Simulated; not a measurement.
# Se8Re4, PBEsol: a self-consistent calculation at fixed positions

Program: an electronic-structure code (development build), plane waves with its own PAW datasets. The cell matches entry 1539953 of the Crystallography Open Database, at 0.973 times its volume per atom.

## Input

Lengths are in Å, energies in eV and positions fractional. Keys for the starting density, mixing and convergence are left out.

```yaml
crystal:
  lattice:
    - [6.65499775, 0.0, 0.0]
    - [-3.16564251, 5.72511145, 0.0]
    - [-0.21173912, -2.07597086, 6.3318994]
  atoms:
    - { symbol: Se, position: [0.36, 0.4875, 0.2228] }
    - { symbol: Se, position: [0.64, 0.5125, 0.7772] }
    - { symbol: Re, position: [0.302, 0.3038, 0.4937] }
    - { symbol: Re, position: [0.698, 0.6962, 0.5063] }
    - { symbol: Se, position: [0.362, 0.983, 0.222] }
    - { symbol: Se, position: [0.638, 0.017, 0.778] }
    - { symbol: Se, position: [0.1221, 0.9893, 0.7089] }
    - { symbol: Se, position: [0.8779, 0.0107, 0.2911] }
    - { symbol: Se, position: [0.1221, 0.4893, 0.7089] }
    - { symbol: Se, position: [0.8779, 0.5107, 0.2911] }
    - { symbol: Re, position: [0.3027, 0.7474, 0.4943] }
    - { symbol: Re, position: [0.6973, 0.2526, 0.5057] }
kpoints:
  mp_grid: { grid: [3, 4, 3], shift: [0.5, 0.0, 0.0] }
magnetization:
  spin_polarized: false
scf:
  occupations: { method: fermi_dirac }
  lower_state_search: "off"
hamiltonian:
  pseudopotentials: { kind: paw }
  xc: pbesol
basis:
  ecutwfc: 420
```

## Result

- Free energy: -86346.2912 eV per cell, -7195.5243 eV per atom (its zero depends on the PAW datasets)
- Energy extrapolated to zero smearing: -86346.2857 eV per cell
- Valence electrons: 188
- k-points at the start of the run: 19
- Spin: not polarised

Electrons near each atom are the smooth valence density's integral over a sphere (radii in Å: Se 1.40, Re 1.40). The spheres may overlap, only waves up to 11 Å⁻¹ are summed, and the values aren't ionic charges.

| Atom | Electrons |
|---|---|
| Se 1 | 15.49 |
| Se 2 | 15.49 |
| Re 3 | 14.09 |
| Re 4 | 14.09 |
| Se 5 | 15.15 |
| Se 6 | 15.15 |
| Se 7 | 15.11 |
| Se 8 | 15.11 |
| Se 9 | 15.39 |
| Se 10 | 15.39 |
| Re 11 | 14.01 |
| Re 12 | 14.01 |

Long-wave Fourier components of the smooth valence density, as its integral over the cell times exp(-iG·r), in electrons:

| h k l | d, Å | Re | Im |
|---|---|---|---|
| 0 0 1 | 6.332 | -56.4 | 0.00 |
| 1 0 0 | 5.724 | -11.7 | 0.00 |
| 1 -1 0 | 5.626 | 0.73 | 0.00 |
| 0 1 0 | 5.440 | -8.57 | 0.00 |
| 0 1 -1 | 4.960 | 7.69 | 0.00 |
| 1 0 -1 | 4.700 | 5.11 | 0.00 |
| 1 -1 1 | 4.534 | -0.51 | 0.00 |
| 1 -1 -1 | 3.940 | -2.47 | 0.00 |
| 1 0 1 | 3.903 | -6.82 | 0.00 |
| 0 1 1 | 3.608 | 7.58 | 0.00 |
| 2 -1 0 | 3.325 | 6.99 | 0.00 |
| 1 1 -1 | 3.267 | -3.09 | 0.00 |
| 1 1 0 | 3.210 | 3.31 | 0.00 |
| 0 1 -2 | 3.204 | -6.32 | 0.00 |

This state isn't known to be the ground state.
